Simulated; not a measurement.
# Ce2H2Ge2Co2, r2SCAN +U: a self-consistent calculation at fixed positions

Program: an electronic-structure code (development build), plane waves with its own PAW datasets. The cell is a slab in vacuum. It was generated, and needn't be a real material.

## Input

Lengths are in Å, energies in eV and positions fractional. Keys for the starting density, mixing and convergence are left out.

```yaml
crystal:
  lattice:
    - [3.953121, 0.0, 0.0]
    - [0.355985, 4.295386, 0.0]
    - [0.0, 0.0, 17.397482]
  atoms:
    - { symbol: Ce, position: [0.164927, 0.215595, 0.040322], spin: 1.0 }
    - { symbol: Ce, position: [0.762461, 0.794134, 0.354681], spin: 1.0 }
    - { symbol: H, position: [0.203711, 0.839703, 0.408589] }
    - { symbol: H, position: [0.757606, 0.327444, 0.407498] }
    - { symbol: Ge, position: [0.210289, 0.266392, 0.255708] }
    - { symbol: Ge, position: [0.6613, 0.773732, 0.10086] }
    - { symbol: Co, position: [0.708988, 0.183107, 0.194076], spin: 3.0 }
    - { symbol: Co, position: [0.286876, 0.777029, 0.199866], spin: 3.0 }
kpoints:
  mp_grid: { grid: [5, 4, 1], shift: [0.0, 0.0, 0.0] }
magnetization:
  spin_polarized: true
scf:
  occupations: { method: fermi_dirac }
hamiltonian:
  pseudopotentials: { kind: paw }
  xc: r2scan
  hubbard:
    projectors: all-electron-ortho-atomic
    sites:
      - { species: Ce, l: f, u_eff: 2.14 }
      - { species: Co, l: d, u_eff: 5.3 }
basis:
  ecutwfc: 500
```

## Result

- Free energy: -32076.4291 eV per cell, -4009.5536 eV per atom (its zero depends on the PAW datasets)
- Energy extrapolated to zero smearing: -32076.3734 eV per cell
- Valence electrons: 88
- k-points at the start of the run: 11
- Spin: collinear
- Total spin moment of the cell: about 6.3 μB

Electrons near each atom are the smooth valence density's integral over a sphere (radii in Å: Ce 1.40, H 0.66, Ge 1.40, Co 1.39). The spheres may overlap, only waves up to 11 Å⁻¹ are summed, and the values aren't ionic charges. The spin moments are the program's own, from other spheres that don't overlap.

| Atom | Electrons | Spin moment, μB |
|---|---|---|
| Ce 1 | 9.31 | 1.08 |
| Ce 2 | 9.25 | 0.86 |
| H 3 | 0.70 | 0.00 |
| H 4 | 0.65 | 0.00 |
| Ge 5 | 13.31 | -0.04 |
| Ge 6 | 13.19 | -0.04 |
| Co 7 | 16.73 | 1.85 |
| Co 8 | 16.67 | 1.88 |

Long-wave Fourier components of the smooth valence density, as its integral over the cell times exp(-iG·r), in electrons:

| h k l | d, Å | Re | Im |
|---|---|---|---|
| 0 0 1 | 17.398 | 24.0 | -67.0 |
| 0 0 2 | 8.699 | -27.6 | -25.2 |
| 0 0 3 | 5.799 | -13.8 | 5.53 |
| 0 0 4 | 4.349 | 5.02 | 11.3 |
| 0 1 0 | 4.295 | 12.5 | 0.88 |
| 0 1 1 | 4.170 | 4.47 | -10.7 |
| 0 1 -1 | 4.170 | 4.46 | 8.56 |
| 1 0 0 | 3.940 | -5.88 | -0.49 |
| 0 1 2 | 3.851 | -1.89 | 0.03 |
| 0 1 -2 | 3.851 | -5.96 | 11.5 |
| 1 0 1 | 3.842 | -6.26 | 5.06 |
| 1 0 -1 | 3.842 | -2.75 | -6.39 |
| 1 0 2 | 3.589 | 5.33 | 16.7 |
| 1 0 -2 | 3.589 | 1.56 | -1.12 |

This state isn't known to be the ground state. An open f shell has many self-consistent states, and a run often ends in a higher one.
